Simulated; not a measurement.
# SmCl2, PBE +U: a self-consistent calculation at fixed positions

Program: an electronic-structure code (development build), plane waves with its own PAW datasets. The cell is a known structure type with other elements put in, at an estimated volume. It was generated, and needn't be a real material.

## Input

Lengths are in Å, energies in eV and positions fractional. Keys for the starting density, mixing and convergence are left out.

```yaml
crystal:
  lattice:
    - [0.0, 3.45994379, 3.45994379]
    - [3.45994379, 0.0, 3.45994379]
    - [3.45994379, 3.45994379, 0.0]
  atoms:
    - { symbol: Sm, position: [0.0, 0.0, 0.0], spin: 5.0 }
    - { symbol: Cl, position: [0.25, 0.25, 0.25] }
    - { symbol: Cl, position: [0.75, 0.75, 0.75] }
kpoints:
  mp_grid: { grid: [5, 5, 5], shift: [0.0, 0.0, 0.0] }
magnetization:
  spin_polarized: true
scf:
  occupations: { method: fermi_dirac }
hamiltonian:
  pseudopotentials: { kind: paw }
  xc: pbe
  hubbard:
    sites: [{ species: Sm, l: f, u_eff: 4.09 }]
    projectors: all-electron-ortho-atomic
basis:
  ecutwfc: 420
```

## Result

- Free energy: -10410.3958 eV per cell, -3470.1319 eV per atom (its zero depends on the PAW datasets)
- Energy extrapolated to zero smearing: -10410.3958 eV per cell
- Valence electrons: 30
- k-points at the start of the run: 10
- Spin: collinear
- Total spin moment of the cell: about 6.0 μB

Electrons near each atom are the smooth valence density's integral over a sphere (radii in Å: Sm 1.40, Cl 1.28). The spheres may overlap, only waves up to 11 Å⁻¹ are summed, and the values aren't ionic charges. The spin moments are the program's own, from other spheres that don't overlap.

| Atom | Electrons | Spin moment, μB |
|---|---|---|
| Sm 1 | 13.75 | 5.88 |
| Cl 2 | 6.27 | -0.01 |
| Cl 3 | 6.27 | -0.01 |

Eigenvalues of the Hubbard occupation matrices (spin up; spin down):

- Sm 1 4f: 0.01 0.99 0.99 0.99 1.00 1.00 1.00; 0.00 0.00 0.00 0.00 0.00 0.00 0.01

Long-wave Fourier components of the smooth valence density, as the integral over the cell of the density times exp(-iG·r), in electrons:

| h k l | d, Å | Re | Im |
|---|---|---|---|
| 0 1 0 | 3.995 | 11.0 | 0.00 |
| 1 0 0 | 3.995 | 11.0 | 0.00 |
| 0 0 1 | 3.995 | 11.0 | 0.00 |
| 1 1 1 | 3.995 | 11.0 | 0.00 |
| 0 1 1 | 3.460 | 1.49 | 0.00 |
| 1 0 1 | 3.460 | 1.49 | 0.00 |
| 1 1 0 | 3.460 | 1.49 | 0.00 |
| 1 -1 0 | 2.446 | 12.1 | 0.00 |
| 0 1 -1 | 2.446 | 12.1 | 0.00 |
| 1 0 -1 | 2.446 | 12.1 | 0.00 |
| 1 1 2 | 2.446 | 12.1 | 0.00 |
| 1 2 1 | 2.446 | 12.1 | 0.00 |
| 2 1 1 | 2.446 | 12.1 | 0.00 |
| 0 2 1 | 2.086 | 5.70 | 0.00 |

This state isn't known to be the ground state. An open f shell has many self-consistent states, and a run often ends in a higher one.
